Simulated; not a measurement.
# B4Fe10P2, LDA: a self-consistent calculation at fixed positions

Program: an electronic-structure code (development build), plane waves with its own PAW datasets. The cell is a crystal's, with a point defect. It was generated, and needn't be a real material.

## Input

Lengths are in Å, energies in eV and positions fractional. Keys for the starting density, mixing and convergence are left out.

```yaml
crystal:
  lattice:
    - [-0.091601, 5.391797, 0.048908]
    - [5.470881, -0.091601, -0.074079]
    - [2.759449, 2.60401, -5.210031]
  atoms:
    - { symbol: B, position: [0.874374, 0.375767, 0.997336] }
    - { symbol: Fe, position: [0.37896, 0.123467, 0.009435] }
    - { symbol: B, position: [0.116431, 0.611503, 0.007587] }
    - { symbol: B, position: [0.629877, 0.873062, 0.979089] }
    - { symbol: P, position: [0.246536, 0.244156, 0.504738] }
    - { symbol: P, position: [0.744058, 0.746365, 0.501567] }
    - { symbol: Fe, position: [0.997245, 0.000158, 0.990381] }
    - { symbol: Fe, position: [0.498193, 0.496562, 0.001256] }
    - { symbol: Fe, position: [0.789167, 0.300067, 0.725902] }
    - { symbol: Fe, position: [0.312893, 0.478509, 0.721119] }
    - { symbol: Fe, position: [0.467539, 0.969893, 0.728693] }
    - { symbol: Fe, position: [0.974925, 0.811152, 0.707304] }
    - { symbol: B, position: [0.671198, 0.523513, 0.288217] }
    - { symbol: Fe, position: [0.194984, 0.683397, 0.264924] }
    - { symbol: Fe, position: [0.014539, 0.175638, 0.282903] }
    - { symbol: Fe, position: [0.520377, 0.024982, 0.282295] }
kpoints:
  mp_grid: { grid: [4, 4, 4], shift: [0.0, 0.0, 0.0] }
magnetization:
  spin_polarized: false
scf:
  occupations: { method: tetrahedron }
  lower_state_search: "off"
hamiltonian:
  pseudopotentials: { kind: paw }
  xc: lda
total_charge: -2
basis:
  ecutwfc: 420
```

## Result

- Free energy: -46213.8920 eV per cell, -2888.3683 eV per atom (its zero depends on the PAW datasets)
- Valence electrons: 184
- k-points at the start of the run: 36
- Spin: not polarised

Electrons near each atom are the smooth valence density's integral over a sphere (radii in Å: B 1.15, Fe 1.40, P 1.39). The spheres may overlap, only waves up to 11 Å⁻¹ are summed, and the values aren't ionic charges.

| Atom | Electrons |
|---|---|
| B 1 | 3.23 |
| Fe 2 | 18.05 |
| B 3 | 3.25 |
| B 4 | 3.41 |
| P 5 | 5.40 |
| P 6 | 5.49 |
| Fe 7 | 16.74 |
| Fe 8 | 16.98 |
| Fe 9 | 16.71 |
| Fe 10 | 16.59 |
| Fe 11 | 16.66 |
| Fe 12 | 16.57 |
| B 13 | 2.54 |
| Fe 14 | 16.61 |
| Fe 15 | 16.64 |
| Fe 16 | 16.65 |

Long-wave Fourier components of the smooth valence density, as its integral over the cell times exp(-iG·r), in electrons:

| h k l | d, Å | Re | Im |
|---|---|---|---|
| 0 0 1 | 5.195 | 24.4 | 11.9 |
| 0 1 1 | 4.892 | 2.96 | -18.9 |
| 1 0 0 | 4.818 | -6.54 | -18.5 |
| 0 1 0 | 4.786 | 21.3 | -9.73 |
| 1 0 1 | 4.750 | -21.5 | -11.6 |
| 1 -1 0 | 3.904 | -3.43 | -1.80 |
| 1 1 1 | 3.775 | 1.61 | 2.34 |
| 1 -1 -1 | 3.169 | 9.91 | -16.6 |
| 1 -1 1 | 3.075 | 28.0 | -5.36 |
| 1 1 2 | 3.063 | 9.04 | -10.5 |
| 1 1 0 | 3.045 | 13.0 | 11.7 |
| 0 1 2 | 2.962 | 0.82 | -0.19 |
| 1 0 -1 | 2.937 | 1.28 | -2.00 |
| 0 1 -1 | 2.891 | 6.11 | 2.05 |

This state isn't known to be the ground state.
